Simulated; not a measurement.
# Ba2LaNbO6, a composed functional: a self-consistent calculation at fixed positions

Program: an electronic-structure code (development build), plane waves with its own PAW datasets. The cell is strained, with displaced atoms. It was generated, and needn't be a real material.

## Input

Lengths are in Å, energies in eV and positions fractional. Keys for the starting density, mixing and convergence are left out.

```yaml
crystal:
  lattice:
    - [1.688459, 2.936729, 4.759868]
    - [1.688825, -2.931186, 4.756323]
    - [3.381891, -0.003088, -4.759677]
  atoms:
    - { symbol: Ba, position: [0.257671, 0.239835, 0.755575] }
    - { symbol: Ba, position: [0.753265, 0.739512, 0.247436] }
    - { symbol: La, position: [0.995799, 0.006245, 0.009669] }
    - { symbol: Nb, position: [0.504774, 0.506578, 0.502847] }
    - { symbol: O, position: [0.281209, 0.277344, 0.355408] }
    - { symbol: O, position: [0.721578, 0.72317, 0.645214] }
    - { symbol: O, position: [0.276839, 0.755596, 0.74307] }
    - { symbol: O, position: [0.250531, 0.720351, 0.264509] }
    - { symbol: O, position: [0.724455, 0.244619, 0.261456] }
    - { symbol: O, position: [0.748771, 0.276524, 0.719221] }
kpoints:
  mp_grid: { grid: [4, 4, 4], shift: [0.5, 0.5, 0.5] }
magnetization:
  spin_polarized: false
scf:
  occupations: { method: fermi_dirac, width: 0.0325 }
  lower_state_search: "off"
hamiltonian:
  pseudopotentials: { kind: paw }
  xc: { exchange: { rpbe: 0.37, pbe: 0.63 }, correlation: lyp }
basis:
  ecutwfc: 420
```

## Result

- Free energy: -26122.7549 eV per cell, -2612.2755 eV per atom (its zero depends on the PAW datasets)
- Energy extrapolated to zero smearing: -26122.7549 eV per cell
- Valence electrons: 80
- k-points at the start of the run: 32
- Spin: not polarised

Electrons near each atom are the smooth valence density's integral over a sphere (radii in Å: Ba 1.40, La 1.40, Nb 1.40, O 0.95). The spheres may overlap, only waves up to 11 Å⁻¹ are summed, and the values aren't ionic charges.

| Atom | Electrons |
|---|---|
| Ba 1 | 7.44 |
| Ba 2 | 7.44 |
| La 3 | 8.66 |
| Nb 4 | 13.03 |
| O 5 | 5.82 |
| O 6 | 5.87 |
| O 7 | 5.81 |
| O 8 | 5.85 |
| O 9 | 5.85 |
| O 10 | 5.85 |

Long-wave Fourier components of the smooth valence density, as its integral over the cell times exp(-iG·r), in electrons:

| h k l | d, Å | Re | Im |
|---|---|---|---|
| 1 0 0 | 4.786 | -6.49 | 0.46 |
| 0 1 0 | 4.783 | -5.82 | 0.08 |
| 0 0 1 | 4.779 | -11.1 | -0.33 |
| 1 1 -1 | 4.759 | -5.43 | 0.87 |
| 1 0 -1 | 4.141 | 13.7 | 0.04 |
| 0 1 -1 | 4.137 | 14.1 | -0.31 |
| 1 1 0 | 4.133 | 15.1 | -0.86 |
| 1 -1 0 | 2.934 | 8.25 | -0.28 |
| 0 1 1 | 2.929 | 10.9 | 0.28 |
| 1 0 1 | 2.929 | 11.1 | -1.31 |
| 2 1 -1 | 2.921 | 8.38 | -0.43 |
| 1 1 -2 | 2.919 | 5.43 | 1.03 |
| 1 2 -1 | 2.918 | 8.68 | 0.49 |
| 1 -1 -1 | 2.501 | -6.06 | 0.25 |

This state isn't known to be the ground state.
